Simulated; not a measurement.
# SrAs2Pt4, PBE with spin-orbit coupling: a self-consistent calculation at fixed positions

Program: an electronic-structure code (development build), plane waves with its own PAW datasets. The cell is a known structure type with other elements put in, at an estimated volume. It was generated, and needn't be a real material.

## Input

Lengths are in Å, energies in eV and positions fractional. Keys for the starting density, mixing and convergence are left out.

```yaml
crystal:
  lattice:
    - [2.143702, 3.712995, 0.0]
    - [-2.143702, 3.712995, 0.0]
    - [0.0, -2.47533, 7.974315]
  atoms:
    - { symbol: Sr, position: [0.0, 0.0, 0.0] }
    - { symbol: As, position: [0.2474, 0.2474, 0.7422] }
    - { symbol: As, position: [0.7526, 0.7526, 0.2578] }
    - { symbol: Pt, position: [0.1434, 0.1434, 0.4302] }
    - { symbol: Pt, position: [0.8566, 0.8566, 0.5698] }
    - { symbol: Pt, position: [0.4385, 0.4385, 0.3155] }
    - { symbol: Pt, position: [0.5615, 0.5615, 0.6845] }
kpoints:
  mp_grid: { grid: [5, 5, 3], shift: [0.0, 0.0, 0.0] }
magnetization:
  noncollinear: true
  spin_orbit: true
scf:
  occupations: { method: fermi_dirac }
hamiltonian:
  pseudopotentials: { kind: paw_fr }
  xc: pbe
basis:
  ecutwfc: 420
```

## Result

- Free energy: -63490.6145 eV per cell, -9070.0878 eV per atom (its zero depends on the PAW datasets)
- Energy extrapolated to zero smearing: -63490.5685 eV per cell
- Valence electrons: 112
- k-points at the start of the run: 24
- Spin: spinor wavefunctions, with every site's spin moment under 0.01 μB

Electrons near each atom are the smooth valence density's integral over a sphere (radii in Å: Sr 1.40, As 1.40, Pt 1.40). The spheres may overlap, only waves up to 11 Å⁻¹ are summed, and the values aren't ionic charges.

| Atom | Electrons |
|---|---|
| Sr 1 | 8.06 |
| As 2 | 14.40 |
| As 3 | 14.40 |
| Pt 4 | 17.27 |
| Pt 5 | 17.27 |
| Pt 6 | 17.24 |
| Pt 7 | 17.24 |

Long-wave Fourier components of the smooth valence density, as its integral over the cell times exp(-iG·r), in electrons:

| h k l | d, Å | Re | Im |
|---|---|---|---|
| 0 0 1 | 7.974 | -36.1 | 0.00 |
| 0 0 2 | 3.987 | -18.3 | 0.00 |
| 0 1 0 | 3.669 | -1.78 | 0.00 |
| 1 0 0 | 3.669 | -1.78 | 0.00 |
| 1 1 -1 | 3.669 | -1.78 | 0.00 |
| 0 1 -1 | 3.546 | -4.50 | 0.00 |
| 1 0 -1 | 3.546 | -4.50 | 0.00 |
| 1 1 0 | 3.546 | -4.50 | 0.00 |
| 0 1 1 | 3.155 | 5.71 | 0.00 |
| 1 0 1 | 3.155 | 5.71 | 0.00 |
| 1 1 -2 | 3.155 | 5.71 | 0.00 |
| 1 1 1 | 2.933 | 9.21 | 0.00 |
| 0 1 -2 | 2.933 | 9.21 | 0.00 |
| 1 0 -2 | 2.933 | 9.21 | 0.00 |

This state isn't known to be the ground state.
